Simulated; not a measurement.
# Bi2Ag2Eu2, PBE: a self-consistent calculation at fixed positions

Program: an electronic-structure code (development build), plane waves with its own PAW datasets. The cell is strained, with displaced atoms. It was generated, and needn't be a real material.

## Input

Lengths are in Å, energies in eV and positions fractional. Keys for the starting density, mixing and convergence are left out.

```yaml
crystal:
  lattice:
    - [4.779558, -0.068473, -0.106121]
    - [-2.449079, 4.239901, 0.093499]
    - [-0.1771, 0.077926, 8.063817]
  atoms:
    - { symbol: Bi, position: [0.325075, 0.656176, 0.271511] }
    - { symbol: Bi, position: [0.677831, 0.343662, 0.71762] }
    - { symbol: Ag, position: [0.268521, 0.648016, 0.737214] }
    - { symbol: Ag, position: [0.640815, 0.302542, 0.275935] }
    - { symbol: Eu, position: [0.0037, 0.021525, 0.011912] }
    - { symbol: Eu, position: [0.053687, 0.984797, 0.503137] }
kpoints:
  mp_grid: { grid: [5, 4, 3], shift: [0.0, 0.5, 0.0] }
magnetization:
  spin_polarized: true
scf:
  occupations: { method: fermi_dirac }
hamiltonian:
  pseudopotentials: { kind: paw }
  xc: pbe
basis:
  ecutwfc: 420
```

## Result

- Free energy: -57509.5564 eV per cell, -9584.9261 eV per atom (its zero depends on the PAW datasets)
- Energy extrapolated to zero smearing: -57509.4981 eV per cell
- Valence electrons: 102
- k-points at the start of the run: 30
- Spin: collinear
- Total spin moment of the cell: about 14.0 μB

Electrons near each atom are the smooth valence density's integral over a sphere (radii in Å: Bi 1.40, Ag 1.40, Eu 1.40). The spheres may overlap, only waves up to 11 Å⁻¹ are summed, and the values aren't ionic charges. The spin moments are the program's own, from other spheres that don't overlap.

| Atom | Electrons | Spin moment, μB |
|---|---|---|
| Bi 1 | 13.04 | -0.03 |
| Bi 2 | 13.12 | -0.02 |
| Ag 3 | 18.25 | 0.00 |
| Ag 4 | 18.16 | 0.00 |
| Eu 5 | 14.75 | 6.86 |
| Eu 6 | 14.88 | 6.72 |

Long-wave Fourier components of the smooth valence density, as its integral over the cell times exp(-iG·r), in electrons:

| h k l | d, Å | Re | Im |
|---|---|---|---|
| 0 0 1 | 8.057 | -8.97 | -0.82 |
| 0 1 0 | 4.204 | -1.44 | -2.70 |
| 1 -1 0 | 4.202 | -6.29 | -6.22 |
| 1 0 0 | 4.103 | 2.92 | -7.57 |
| 0 0 2 | 4.028 | -24.4 | -1.22 |
| 1 -1 -1 | 3.801 | 9.76 | 11.7 |
| 0 1 1 | 3.755 | -6.02 | -5.36 |
| 1 0 -1 | 3.700 | -4.55 | -4.63 |
| 0 1 -1 | 3.699 | 12.3 | 3.72 |
| 1 -1 1 | 3.655 | -0.61 | 4.08 |
| 1 0 1 | 3.615 | 11.8 | 9.05 |
| 1 -1 -2 | 2.980 | 40.6 | 0.16 |
| 0 1 2 | 2.936 | 38.9 | -0.64 |
| 1 0 -2 | 2.917 | 34.2 | 3.59 |

This state isn't known to be the ground state.
